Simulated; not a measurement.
# Ga2N2, PBE: a self-consistent calculation at fixed positions

Program: an electronic-structure code (development build), plane waves with its own PAW datasets. The cell is disordered. It was generated, and needn't be a real material.

## Input

Lengths are in Å, energies in eV and positions fractional. Keys for the starting density, mixing and convergence are left out.

```yaml
crystal:
  lattice:
    - [3.519689, -0.229358, -0.741859]
    - [0.466105, 3.498517, -0.105866]
    - [-0.359139, -0.176177, 4.046621]
  atoms:
    - { symbol: Ga, position: [0.535621, 0.025448, 0.884497] }
    - { symbol: Ga, position: [0.620449, 0.48477, 0.432456] }
    - { symbol: "N", position: [0.067276, 0.508138, 0.962995] }
    - { symbol: "N", position: [0.176343, 8.8e-05, 0.263303] }
kpoints:
  mp_grid: { grid: [5, 5, 5], shift: [0.0, 0.0, 0.0] }
magnetization:
  spin_polarized: false
scf:
  occupations: { method: fermi_dirac, width: 0.0339 }
  lower_state_search: "off"
hamiltonian:
  pseudopotentials: { kind: paw }
  xc: pbe
basis:
  ecutwfc: 420
```

## Result

- Free energy: -8328.2584 eV per cell, -2082.0646 eV per atom (its zero depends on the PAW datasets)
- Energy extrapolated to zero smearing: -8328.2554 eV per cell
- Valence electrons: 36
- k-points at the start of the run: 63
- Spin: not polarised

Electrons near each atom are the smooth valence density's integral over a sphere (radii in Å: Ga 1.40, N 1.02). The spheres may overlap, only waves up to 11 Å⁻¹ are summed, and the values aren't ionic charges.

| Atom | Electrons |
|---|---|
| Ga 1 | 11.98 |
| Ga 2 | 11.99 |
| N 3 | 4.49 |
| N 4 | 4.50 |

Long-wave Fourier components of the smooth valence density, as its integral over the cell times exp(-iG·r), in electrons:

| h k l | d, Å | Re | Im |
|---|---|---|---|
| 0 0 1 | 3.885 | 1.80 | -0.41 |
| 0 1 0 | 3.514 | -0.08 | -2.33 |
| 1 0 0 | 3.447 | -11.5 | 4.02 |
| 1 0 -1 | 3.043 | 3.69 | -1.29 |
| 0 1 -1 | 2.697 | 10.3 | -5.47 |
| 1 1 0 | 2.525 | -2.38 | -3.18 |
| 0 1 1 | 2.524 | 10.9 | 5.05 |
| 1 1 -1 | 2.418 | -6.99 | 17.2 |
| 1 -1 0 | 2.401 | -3.98 | -6.85 |
| 1 0 1 | 2.277 | 0.62 | -7.50 |
| 1 -1 -1 | 2.198 | -7.30 | 14.9 |
| 1 0 -2 | 1.945 | 1.02 | 13.6 |
| 0 0 2 | 1.942 | 5.09 | 12.9 |
| 1 -1 1 | 1.916 | -14.9 | -1.76 |

This state isn't known to be the ground state.
